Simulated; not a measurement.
# SnHgBr2Se4, r2SCAN: a self-consistent calculation at fixed positions

Program: an electronic-structure code (development build), plane waves with its own PAW datasets. The cell is a known structure type with other elements put in, at an estimated volume. It was generated, and needn't be a real material.

## Input

Lengths are in Å, energies in eV and positions fractional. Keys for the starting density, mixing and convergence are left out.

```yaml
crystal:
  lattice:
    - [-3.960278, 3.960278, 3.411304]
    - [3.960278, -3.960278, 3.411304]
    - [3.960278, 3.960278, -3.411304]
  atoms:
    - { symbol: Sn, position: [0.5, 0.5, 0.0] }
    - { symbol: Hg, position: [0.0, 0.0, 0.0] }
    - { symbol: Br, position: [0.5, 0.0, 0.5] }
    - { symbol: Br, position: [0.0, 0.5, 0.5] }
    - { symbol: Se, position: [0.5641, 0.5641, 0.6556] }
    - { symbol: Se, position: [0.4359, 0.0915, 0.0] }
    - { symbol: Se, position: [0.9085, 0.9085, 0.3444] }
    - { symbol: Se, position: [0.0915, 0.4359, 0.0] }
kpoints:
  mp_grid: { grid: [4, 4, 3], shift: [0.0, 0.0, 0.0] }
magnetization:
  spin_polarized: false
scf:
  occupations: { method: tetrahedron }
  lower_state_search: "off"
hamiltonian:
  pseudopotentials: { kind: paw }
  xc: r2scan
basis:
  ecutwfc: 500
```

## Result

- Free energy: -47363.5859 eV per cell, -5920.4482 eV per atom (its zero depends on the PAW datasets)
- Valence electrons: 112
- k-points at the start of the run: 17
- Spin: not polarised

Electrons near each atom are the smooth valence density's integral over a sphere (radii in Å: Sn 1.40, Hg 1.40, Br 1.40, Se 1.40). The spheres may overlap, only waves up to 11 Å⁻¹ are summed, and the values aren't ionic charges.

| Atom | Electrons |
|---|---|
| Sn 1 | 12.36 |
| Hg 2 | 18.64 |
| Br 3 | 5.84 |
| Br 4 | 5.84 |
| Se 5 | 14.90 |
| Se 6 | 14.90 |
| Se 7 | 14.90 |
| Se 8 | 14.90 |

Long-wave Fourier components of the smooth valence density, as its integral over the cell times exp(-iG·r), in electrons:

| h k l | d, Å | Re | Im |
|---|---|---|---|
| 0 0 1 | 5.601 | 30.2 | 0.00 |
| 1 -1 0 | 5.601 | 30.2 | 0.00 |
| 0 1 0 | 5.169 | 3.39 | 0.00 |
| 0 1 -1 | 5.169 | 3.39 | 0.00 |
| 1 0 0 | 5.169 | 3.39 | 0.00 |
| 1 0 -1 | 5.169 | 3.39 | 0.00 |
| 1 -1 1 | 3.960 | 5.20 | 0.00 |
| 1 -1 -1 | 3.960 | 5.20 | 0.00 |
| 1 1 -1 | 3.411 | -16.5 | 0.00 |
| 0 1 1 | 3.144 | 5.53 | -32.6 |
| 0 1 -2 | 3.144 | 5.53 | -32.6 |
| 1 0 1 | 3.144 | 5.53 | -32.6 |
| 1 0 -2 | 3.144 | 5.53 | -32.6 |
| 1 -2 0 | 3.144 | 5.54 | -32.6 |

This state isn't known to be the ground state.
